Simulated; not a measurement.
# Pt4Sr2Cd8, a composed functional: a self-consistent calculation at fixed positions

Program: an electronic-structure code (development build), plane waves with its own PAW datasets. The cell is strained, with displaced atoms. It was generated, and needn't be a real material.

## Input

Lengths are in Å, energies in eV and positions fractional. Keys for the starting density, mixing and convergence are left out.

```yaml
crystal:
  lattice:
    - [8.215532, -0.077063, 0.006902]
    - [-0.077063, 8.258754, -0.036305]
    - [0.003756, -0.019758, 4.414776]
  atoms:
    - { symbol: Pt, position: [0.271347, 0.289674, 0.941721] }
    - { symbol: Pt, position: [0.239985, 0.773581, 0.476621] }
    - { symbol: Pt, position: [0.711615, 0.754779, 0.027171] }
    - { symbol: Pt, position: [0.783, 0.21441, 0.504911] }
    - { symbol: Sr, position: [0.01424, 0.996128, 0.046631] }
    - { symbol: Sr, position: [0.509371, 0.482772, 0.486468] }
    - { symbol: Cd, position: [0.848859, 0.374691, 0.014261] }
    - { symbol: Cd, position: [0.090301, 0.36074, 0.529635] }
    - { symbol: Cd, position: [0.144059, 0.583473, 0.97578] }
    - { symbol: Cd, position: [0.904873, 0.639735, 0.533446] }
    - { symbol: Cd, position: [0.350197, 0.110015, 0.518817] }
    - { symbol: Cd, position: [0.601251, 0.149376, 0.003023] }
    - { symbol: Cd, position: [0.666966, 0.931068, 0.570023] }
    - { symbol: Cd, position: [0.397261, 0.847994, 0.995982] }
kpoints:
  mp_grid: { grid: [3, 2, 4], shift: [0.0, 0.5, 0.0] }
magnetization:
  spin_polarized: false
scf:
  occupations: { method: gaussian, width: 0.054 }
  lower_state_search: "off"
hamiltonian:
  pseudopotentials: { kind: paw }
  xc: { exchange: b88, correlation: lda }
basis:
  ecutwfc: 420
```

## Result

- Free energy: -124446.5218 eV per cell, -8889.0373 eV per atom (its zero depends on the PAW datasets)
- Energy extrapolated to zero smearing: -124446.5216 eV per cell
- Valence electrons: 252
- k-points at the start of the run: 12
- Spin: not polarised

Electrons near each atom are the smooth valence density's integral over a sphere (radii in Å: Pt 1.40, Sr 1.40, Cd 1.40). The spheres may overlap, only waves up to 11 Å⁻¹ are summed, and the values aren't ionic charges.

| Atom | Electrons |
|---|---|
| Pt 1 | 17.21 |
| Pt 2 | 17.06 |
| Pt 3 | 17.04 |
| Pt 4 | 17.21 |
| Sr 5 | 8.04 |
| Sr 6 | 8.03 |
| Cd 7 | 18.97 |
| Cd 8 | 19.06 |
| Cd 9 | 18.95 |
| Cd 10 | 18.83 |
| Cd 11 | 18.96 |
| Cd 12 | 18.97 |
| Cd 13 | 19.06 |
| Cd 14 | 18.98 |

Long-wave Fourier components of the smooth valence density, as its integral over the cell times exp(-iG·r), in electrons:

| h k l | d, Å | Re | Im |
|---|---|---|---|
| 0 1 0 | 8.257 | 2.54 | -7.75 |
| 1 0 0 | 8.214 | 1.60 | 1.01 |
| 1 -1 0 | 5.879 | -56.0 | 10.9 |
| 1 1 0 | 5.770 | -47.7 | 6.85 |
| 0 0 1 | 4.415 | 0.81 | 15.0 |
| 0 2 0 | 4.129 | -33.8 | 5.60 |
| 2 0 0 | 4.107 | -39.5 | 0.73 |
| 0 1 -1 | 3.908 | -11.7 | 2.85 |
| 1 0 1 | 3.891 | -9.13 | -0.02 |
| 1 0 -1 | 3.886 | -15.8 | 0.09 |
| 0 1 1 | 3.879 | -2.53 | 2.48 |
| 1 -2 0 | 3.717 | -0.68 | -1.40 |
| 2 -1 0 | 3.705 | -11.6 | 1.43 |
| 1 2 0 | 3.662 | 6.13 | 1.19 |

This state isn't known to be the ground state.
